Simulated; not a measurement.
# SeF2Cl2, revPBE: a self-consistent calculation at fixed positions

Program: an electronic-structure code (development build), plane waves with its own PAW datasets. The system is an isolated atom, molecule or cluster in a periodic box.

## Input

Lengths are in Å, energies in eV and positions fractional. Keys for the starting density, mixing and convergence are left out.

```yaml
crystal:
  lattice:
    - [11.798168, 0.0, 0.0]
    - [0.0, 11.798168, 0.0]
    - [0.0, 0.0, 11.798168]
  atoms:
    - { symbol: Se, position: [0.5, 0.5, 0.5] }
    - { symbol: F, position: [0.579883013, 0.579883013, 0.579883013] }
    - { symbol: F, position: [0.579883013, 0.420116987, 0.420116987] }
    - { symbol: Cl, position: [0.401796439, 0.598203561, 0.401796439] }
    - { symbol: Cl, position: [0.401796439, 0.401796439, 0.598203561] }
kpoints:
  mp_grid: { grid: [1, 1, 1], shift: [0.0, 0.0, 0.0] }
magnetization:
  spin_polarized: false
scf:
  occupations: { method: gaussian, width: 0.1455 }
  lower_state_search: "off"
hamiltonian:
  pseudopotentials: { kind: paw }
  xc: revpbe
basis:
  ecutwfc: 420
```

## Result

- Free energy: -9252.9863 eV per cell, -1850.5973 eV per atom (its zero depends on the PAW datasets)
- Energy extrapolated to zero smearing: -9252.9863 eV per cell
- Valence electrons: 44
- k-points at the start of the run: 1
- Spin: not polarised

Electrons near each atom are the smooth valence density's integral over a sphere (radii in Å: Se 1.40, F 0.96, Cl 1.28). The spheres may overlap, only waves up to 11 Å⁻¹ are summed, and the values aren't ionic charges.

| Atom | Electrons |
|---|---|
| Se 1 | 17.58 |
| F 2 | 6.84 |
| F 3 | 6.84 |
| Cl 4 | 6.43 |
| Cl 5 | 6.43 |

Long-wave Fourier components of the smooth valence density, as its integral over the cell times exp(-iG·r), in electrons:

| h k l | d, Å | Re | Im |
|---|---|---|---|
| 0 0 1 | 11.798 | -38.4 | 0.00 |
| 0 1 0 | 11.798 | -38.4 | 0.00 |
| 1 0 0 | 11.798 | -38.4 | -1.12 |
| 0 1 1 | 8.343 | 34.9 | 0.00 |
| 0 1 -1 | 8.343 | 32.6 | 0.00 |
| 1 0 1 | 8.343 | 33.7 | 0.33 |
| 1 0 -1 | 8.343 | 33.7 | 0.33 |
| 1 1 0 | 8.343 | 33.7 | 0.33 |
| 1 -1 0 | 8.343 | 33.7 | 0.33 |
| 1 1 1 | 6.812 | -30.6 | -3.70 |
| 1 1 -1 | 6.812 | -29.3 | 4.13 |
| 1 -1 1 | 6.812 | -29.3 | 4.13 |
| 1 -1 -1 | 6.812 | -30.6 | -3.70 |
| 0 0 2 | 5.899 | 24.8 | 0.00 |

This state isn't known to be the ground state.
